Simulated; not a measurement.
# IrLa2In8, r2SCAN: a self-consistent calculation at fixed positions

Program: an electronic-structure code (development build), plane waves with its own PAW datasets. The cell is a slab in vacuum. It was generated, and needn't be a real material.

## Input

Lengths are in Å, energies in eV and positions fractional. Keys for the starting density, mixing and convergence are left out.

```yaml
crystal:
  lattice:
    - [4.789235, 0.0, 0.0]
    - [0.319831, 13.540824, 0.0]
    - [0.0, 0.0, 20.96463773]
  atoms:
    - { symbol: Ir, position: [0.002191, 0.510281, 0.40640909] }
    - { symbol: La, position: [0.004294, 0.239671, 0.4737523] }
    - { symbol: La, position: [0.99235, 0.901432, 0.55722398] }
    - { symbol: In, position: [0.50225, 0.07176, 0.51365924] }
    - { symbol: In, position: [0.999668, 0.010045, 0.40544464] }
    - { symbol: In, position: [0.000445, 0.462535, 0.53798476] }
    - { symbol: In, position: [0.491134, 0.404526, 0.43587308] }
    - { symbol: In, position: [0.993281, 0.682673, 0.48367745] }
    - { symbol: In, position: [0.486989, 0.740546, 0.59455536] }
    - { symbol: In, position: [0.493131, 0.304457, 0.57895497] }
    - { symbol: In, position: [0.485256, 0.836814, 0.45178099] }
kpoints:
  mp_grid: { grid: [4, 2, 1], shift: [0.0, 0.5, 0.0] }
magnetization:
  spin_polarized: false
scf:
  occupations: { method: fermi_dirac }
  lower_state_search: "off"
hamiltonian:
  pseudopotentials: { kind: paw }
  xc: r2scan
efield:
  axis: 3
  dipole_correction: true
basis:
  ecutwfc: 500
```

## Result

- Free energy: -69368.0541 eV per cell, -6306.1867 eV per atom (its zero depends on the PAW datasets)
- Energy extrapolated to zero smearing: -69367.8820 eV per cell
- Valence electrons: 143
- k-points at the start of the run: 4
- Spin: not polarised

Electrons near each atom are the smooth valence density's integral over a sphere (radii in Å: Ir 1.40, La 1.40, In 1.40). The spheres may overlap, only waves up to 11 Å⁻¹ are summed, and the values aren't ionic charges.

| Atom | Electrons |
|---|---|
| Ir 1 | 15.68 |
| La 2 | 8.14 |
| La 3 | 8.17 |
| In 4 | 11.42 |
| In 5 | 11.30 |
| In 6 | 11.35 |
| In 7 | 11.42 |
| In 8 | 11.35 |
| In 9 | 11.33 |
| In 10 | 11.34 |
| In 11 | 11.35 |

Long-wave Fourier components of the smooth valence density, as its integral over the cell times exp(-iG·r), in electrons:

| h k l | d, Å | Re | Im |
|---|---|---|---|
| 0 0 1 | 20.965 | -129 | -7.29 |
| 0 1 0 | 13.541 | -9.85 | 3.38 |
| 0 1 1 | 11.374 | 6.04 | 0.64 |
| 0 1 -1 | 11.374 | 10.4 | -5.69 |
| 0 0 2 | 10.482 | 92.8 | 12.0 |
| 0 1 2 | 8.289 | -1.28 | -4.89 |
| 0 1 -2 | 8.289 | -6.50 | 5.84 |
| 0 0 3 | 6.988 | -47.3 | -12.8 |
| 0 2 0 | 6.770 | 9.05 | 17.9 |
| 0 2 1 | 6.443 | -8.83 | -34.8 |
| 0 2 -1 | 6.443 | -5.55 | 3.43 |
| 0 1 3 | 6.210 | -2.30 | 7.51 |
| 0 1 -3 | 6.210 | -1.09 | -4.41 |
| 0 2 2 | 5.687 | 4.79 | 39.1 |

This state isn't known to be the ground state.
